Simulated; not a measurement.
# Mo2InO8Rb, r2SCAN: a self-consistent calculation at fixed positions

Program: an electronic-structure code (development build), plane waves with its own PAW datasets. The cell is strained, with displaced atoms. It was generated, and needn't be a real material.

## Input

Lengths are in Å, energies in eV and positions fractional. Keys for the starting density, mixing and convergence are left out.

```yaml
crystal:
  lattice:
    - [5.930247, 0.047869, -0.011994]
    - [-2.923668, 5.098924, 0.021464]
    - [-0.015717, 0.023406, 7.824229]
  atoms:
    - { symbol: Mo, position: [0.336879, 0.670945, 0.237822] }
    - { symbol: Mo, position: [0.665906, 0.32991, 0.760296] }
    - { symbol: In, position: [0.993937, 0.001811, 0.000966] }
    - { symbol: O, position: [0.327005, 0.665605, 0.491439] }
    - { symbol: O, position: [0.671676, 0.335936, 0.507267] }
    - { symbol: Rb, position: [0.000871, 0.000747, 0.503928] }
    - { symbol: O, position: [0.149176, 0.303922, 0.175387] }
    - { symbol: O, position: [0.695379, 0.851607, 0.171371] }
    - { symbol: O, position: [0.14566, 0.849816, 0.172852] }
    - { symbol: O, position: [0.301042, 0.151372, 0.827309] }
    - { symbol: O, position: [0.854611, 0.704843, 0.828221] }
    - { symbol: O, position: [0.848464, 0.150705, 0.831052] }
kpoints:
  mp_grid: { grid: [4, 4, 3], shift: [0.5, 0.0, 0.5] }
magnetization:
  spin_polarized: false
scf:
  occupations: { method: methfessel_paxton, width: 0.0121 }
  lower_state_search: "off"
hamiltonian:
  pseudopotentials: { kind: paw }
  xc: r2scan
basis:
  ecutwfc: 500
```

## Result

- Free energy: -23372.6587 eV per cell, -1947.7216 eV per atom (its zero depends on the PAW datasets)
- Energy extrapolated to zero smearing: -23372.6587 eV per cell
- Valence electrons: 98
- k-points at the start of the run: 24
- Spin: not polarised

Electrons near each atom are the smooth valence density's integral over a sphere (radii in Å: Mo 1.40, In 1.40, O 0.95, Rb 1.40). The spheres may overlap, only waves up to 11 Å⁻¹ are summed, and the values aren't ionic charges.

| Atom | Electrons |
|---|---|
| Mo 1 | 12.76 |
| Mo 2 | 12.70 |
| In 3 | 11.99 |
| O 4 | 5.46 |
| O 5 | 5.46 |
| Rb 6 | 7.46 |
| O 7 | 5.65 |
| O 8 | 5.67 |
| O 9 | 5.66 |
| O 10 | 5.63 |
| O 11 | 5.64 |
| O 12 | 5.69 |

Long-wave Fourier components of the smooth valence density, as its integral over the cell times exp(-iG·r), in electrons:

| h k l | d, Å | Re | Im |
|---|---|---|---|
| 0 0 1 | 7.824 | 10.2 | -0.03 |
| 1 0 0 | 5.168 | 10.3 | 0.41 |
| 0 1 0 | 5.122 | 10.5 | -0.05 |
| 1 -1 0 | 5.096 | 9.47 | 0.66 |
| 1 0 -1 | 4.314 | 35.5 | 0.32 |
| 1 0 1 | 4.311 | -11.3 | 0.76 |
| 0 1 1 | 4.298 | 36.3 | 0.26 |
| 1 -1 -1 | 4.283 | -11.2 | 0.60 |
| 0 1 -1 | 4.274 | -11.0 | -0.16 |
| 1 -1 1 | 4.258 | 36.0 | 0.85 |
| 0 0 2 | 3.912 | -10.8 | -0.29 |
| 1 0 -2 | 3.120 | 17.2 | 0.55 |
| 1 0 2 | 3.119 | 5.13 | 0.49 |
| 0 1 2 | 3.118 | 16.8 | -0.17 |

This state isn't known to be the ground state.
